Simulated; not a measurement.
# Pb2Ti2O6, r2SCAN: a self-consistent calculation at fixed positions

Program: an electronic-structure code (development build), plane waves with its own PAW datasets. The cell matches entry 2107530 of the Crystallography Open Database, at 1.014 times its volume per atom.

## Input

Lengths are in Å, energies in eV and positions fractional. Keys for the starting density, mixing and convergence are left out.

```yaml
crystal:
  lattice:
    - [3.98300345, 3.98300345, 0.0]
    - [0.0, 3.98300345, 3.98300345]
    - [3.98300345, 0.0, 3.98300345]
  atoms:
    - { symbol: Pb, position: [0.0, 0.0, 0.0] }
    - { symbol: Pb, position: [0.5, 0.5, 0.5] }
    - { symbol: Ti, position: [0.25, 0.25, 0.25] }
    - { symbol: Ti, position: [0.75, 0.75, 0.75] }
    - { symbol: O, position: [0.0, 0.5, 0.0] }
    - { symbol: O, position: [0.5, 0.0, 0.5] }
    - { symbol: O, position: [0.0, 0.0, 0.5] }
    - { symbol: O, position: [0.5, 0.5, 0.0] }
    - { symbol: O, position: [0.0, 0.5, 0.5] }
    - { symbol: O, position: [0.5, 0.0, 0.0] }
kpoints:
  mp_grid: { grid: [4, 4, 4], shift: [0.0, 0.0, 0.0] }
magnetization:
  spin_polarized: false
scf:
  occupations: { method: fermi_dirac }
hamiltonian:
  pseudopotentials: { kind: paw }
  xc: r2scan
basis:
  ecutwfc: 500
```

## Result

- Free energy: -32271.4280 eV per cell, -3227.1428 eV per atom (its zero depends on the PAW datasets)
- Energy extrapolated to zero smearing: -32271.4280 eV per cell
- Valence electrons: 88
- k-points at the start of the run: 8
- Spin: not polarised

Electrons near each atom are the smooth valence density's integral over a sphere (radii in Å: Pb 1.40, Ti 1.40, O 0.95). The spheres may overlap, only waves up to 11 Å⁻¹ are summed, and the values aren't ionic charges.

| Atom | Electrons |
|---|---|
| Pb 1 | 11.74 |
| Pb 2 | 11.74 |
| Ti 3 | 11.66 |
| Ti 4 | 11.66 |
| O 5 | 5.71 |
| O 6 | 5.71 |
| O 7 | 5.71 |
| O 8 | 5.71 |
| O 9 | 5.71 |
| O 10 | 5.71 |

Long-wave Fourier components of the smooth valence density, as its integral over the cell times exp(-iG·r), in electrons:

| h k l | d, Å | Re | Im |
|---|---|---|---|
| 1 0 1 | 3.983 | -8.70 | 0.00 |
| 0 1 1 | 3.983 | -8.70 | 0.00 |
| 1 1 0 | 3.983 | -8.70 | 0.00 |
| 0 1 -1 | 2.816 | 18.8 | 0.00 |
| 1 0 -1 | 2.816 | 18.8 | 0.00 |
| 1 1 2 | 2.816 | 18.8 | 0.00 |
| 1 -1 0 | 2.816 | 18.8 | 0.00 |
| 2 1 1 | 2.816 | 18.8 | 0.00 |
| 1 2 1 | 2.816 | 18.8 | 0.00 |
| 2 0 0 | 2.300 | 21.3 | 0.00 |
| 2 2 2 | 2.300 | 21.3 | 0.00 |
| 0 0 2 | 2.300 | 21.3 | 0.00 |
| 0 2 0 | 2.300 | 21.3 | 0.00 |
| 2 0 2 | 1.992 | 36.2 | 0.00 |

This state isn't known to be the ground state.
